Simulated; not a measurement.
# Pb2F2Cl2, PBE: a self-consistent calculation at fixed positions

Program: an electronic-structure code (development build), plane waves with its own PAW datasets. The cell is disordered. It was generated, and needn't be a real material.

## Input

Lengths are in Å, energies in eV and positions fractional. Keys for the starting density, mixing and convergence are left out.

```yaml
crystal:
  lattice:
    - [4.678589, 0.119493, -0.293268]
    - [0.263818, 5.09839, 0.017971]
    - [0.102713, -0.449637, 5.157924]
  atoms:
    - { symbol: Pb, position: [0.736457, 0.205057, 0.8275] }
    - { symbol: Pb, position: [0.299894, 0.743474, 0.924989] }
    - { symbol: F, position: [0.281712, 0.280663, 0.123985] }
    - { symbol: F, position: [0.133649, 0.467845, 0.495355] }
    - { symbol: Cl, position: [0.653504, 0.50119, 0.349119] }
    - { symbol: Cl, position: [0.171873, 0.007902, 0.441136] }
kpoints:
  mp_grid: { grid: [4, 4, 4], shift: [0.0, 0.0, 0.0] }
magnetization:
  spin_polarized: false
scf:
  occupations: { method: fermi_dirac }
  lower_state_search: "off"
hamiltonian:
  pseudopotentials: { kind: paw }
  xc: pbe
basis:
  ecutwfc: 420
```

## Result

- Free energy: -27586.7705 eV per cell, -4597.7951 eV per atom (its zero depends on the PAW datasets)
- Energy extrapolated to zero smearing: -27586.7051 eV per cell
- Valence electrons: 56
- k-points at the start of the run: 36
- Spin: not polarised

Electrons near each atom are the smooth valence density's integral over a sphere (radii in Å: Pb 1.40, F 0.96, Cl 1.28). The spheres may overlap, only waves up to 11 Å⁻¹ are summed, and the values aren't ionic charges.

| Atom | Electrons |
|---|---|
| Pb 1 | 11.76 |
| Pb 2 | 11.79 |
| F 3 | 6.62 |
| F 4 | 6.59 |
| Cl 5 | 6.12 |
| Cl 6 | 6.15 |

Long-wave Fourier components of the smooth valence density, as its integral over the cell times exp(-iG·r), in electrons:

| h k l | d, Å | Re | Im |
|---|---|---|---|
| 0 0 1 | 5.157 | 4.26 | 3.12 |
| 0 1 0 | 5.074 | -5.07 | -7.41 |
| 1 0 0 | 4.672 | -1.55 | -10.9 |
| 0 1 -1 | 3.769 | 5.02 | -4.02 |
| 1 1 0 | 3.570 | 10.5 | -0.89 |
| 1 0 -1 | 3.531 | -1.50 | -1.64 |
| 0 1 1 | 3.482 | 3.50 | 5.73 |
| 1 0 1 | 3.398 | -14.1 | -1.39 |
| 1 -1 0 | 3.318 | -8.43 | 2.64 |
| 1 1 -1 | 3.060 | 11.4 | -8.67 |
| 1 1 1 | 2.825 | 4.41 | 12.4 |
| 1 -1 1 | 2.821 | -10.4 | -12.4 |
| 1 -1 -1 | 2.760 | 0.22 | 16.4 |
| 0 0 2 | 2.579 | 6.40 | 9.95 |

This state isn't known to be the ground state.
